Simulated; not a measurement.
# K4P4Na2In2, PBE: a self-consistent calculation at fixed positions

Program: an electronic-structure code (development build), plane waves with its own PAW datasets. The cell is strained, with displaced atoms. It was generated, and needn't be a real material.

## Input

Lengths are in Å, energies in eV and positions fractional. Keys for the starting density, mixing and convergence are left out.

```yaml
crystal:
  lattice:
    - [-0.026881, -0.012593, 6.590006]
    - [6.602907, -0.023416, -0.026968]
    - [3.288663, 7.34332, -3.32264]
  atoms:
    - { symbol: K, position: [0.826086, 0.421919, 0.637925] }
    - { symbol: K, position: [0.165902, 0.596225, 0.356703] }
    - { symbol: K, position: [0.672295, 0.058798, 0.357703] }
    - { symbol: K, position: [0.308308, 0.95179, 0.636266] }
    - { symbol: P, position: [0.599621, 0.619394, 0.207345] }
    - { symbol: P, position: [0.400326, 0.392793, 0.800407] }
    - { symbol: P, position: [0.910846, 0.817714, 0.802099] }
    - { symbol: P, position: [0.098441, 0.193226, 0.192195] }
    - { symbol: Na, position: [0.239564, 0.99845, 0.994431] }
    - { symbol: Na, position: [0.737672, 0.997207, 0.004516] }
    - { symbol: In, position: [0.737651, 0.501289, 0.994778] }
    - { symbol: In, position: [0.253974, 0.503575, 0.000255] }
kpoints:
  mp_grid: { grid: [3, 3, 3], shift: [0.5, 0.5, 0.0] }
magnetization:
  spin_polarized: false
scf:
  occupations: { method: fermi_dirac }
  lower_state_search: "off"
hamiltonian:
  pseudopotentials: { kind: paw }
  xc: pbe
basis:
  ecutwfc: 420
```

## Result

- Free energy: -23347.4846 eV per cell, -1945.6237 eV per atom (its zero depends on the PAW datasets)
- Energy extrapolated to zero smearing: -23347.4845 eV per cell
- Valence electrons: 100
- k-points at the start of the run: 14
- Spin: not polarised

Electrons near each atom are the smooth valence density's integral over a sphere (radii in Å: K 1.40, P 1.39, Na 1.40, In 1.40). The spheres may overlap, only waves up to 11 Å⁻¹ are summed, and the values aren't ionic charges.

| Atom | Electrons |
|---|---|
| K 1 | 7.85 |
| K 2 | 7.85 |
| K 3 | 7.85 |
| K 4 | 7.85 |
| P 5 | 4.42 |
| P 6 | 4.48 |
| P 7 | 4.42 |
| P 8 | 4.43 |
| Na 9 | 8.38 |
| Na 10 | 8.36 |
| In 11 | 11.53 |
| In 12 | 11.56 |

Long-wave Fourier components of the smooth valence density, as its integral over the cell times exp(-iG·r), in electrons:

| h k l | d, Å | Re | Im |
|---|---|---|---|
| 0 0 1 | 7.349 | 25.5 | 0.03 |
| 0 1 0 | 6.039 | -7.63 | 0.96 |
| 1 0 -1 | 6.022 | -2.17 | -0.77 |
| 0 1 1 | 6.007 | -7.35 | -0.21 |
| 1 0 0 | 6.004 | 0.00 | -0.42 |
| 1 -1 -1 | 4.683 | 0.50 | 0.13 |
| 1 1 0 | 4.645 | 0.63 | -0.03 |
| 1 -1 0 | 3.954 | -7.53 | -1.41 |
| 0 1 -1 | 3.948 | -5.15 | 0.58 |
| 1 -1 -2 | 3.945 | 6.51 | 0.65 |
| 1 1 -1 | 3.940 | -7.43 | -0.17 |
| 1 0 -2 | 3.939 | -0.77 | 0.52 |
| 1 0 1 | 3.924 | -0.63 | 0.39 |
| 0 1 2 | 3.921 | -5.06 | -0.41 |

This state isn't known to be the ground state.
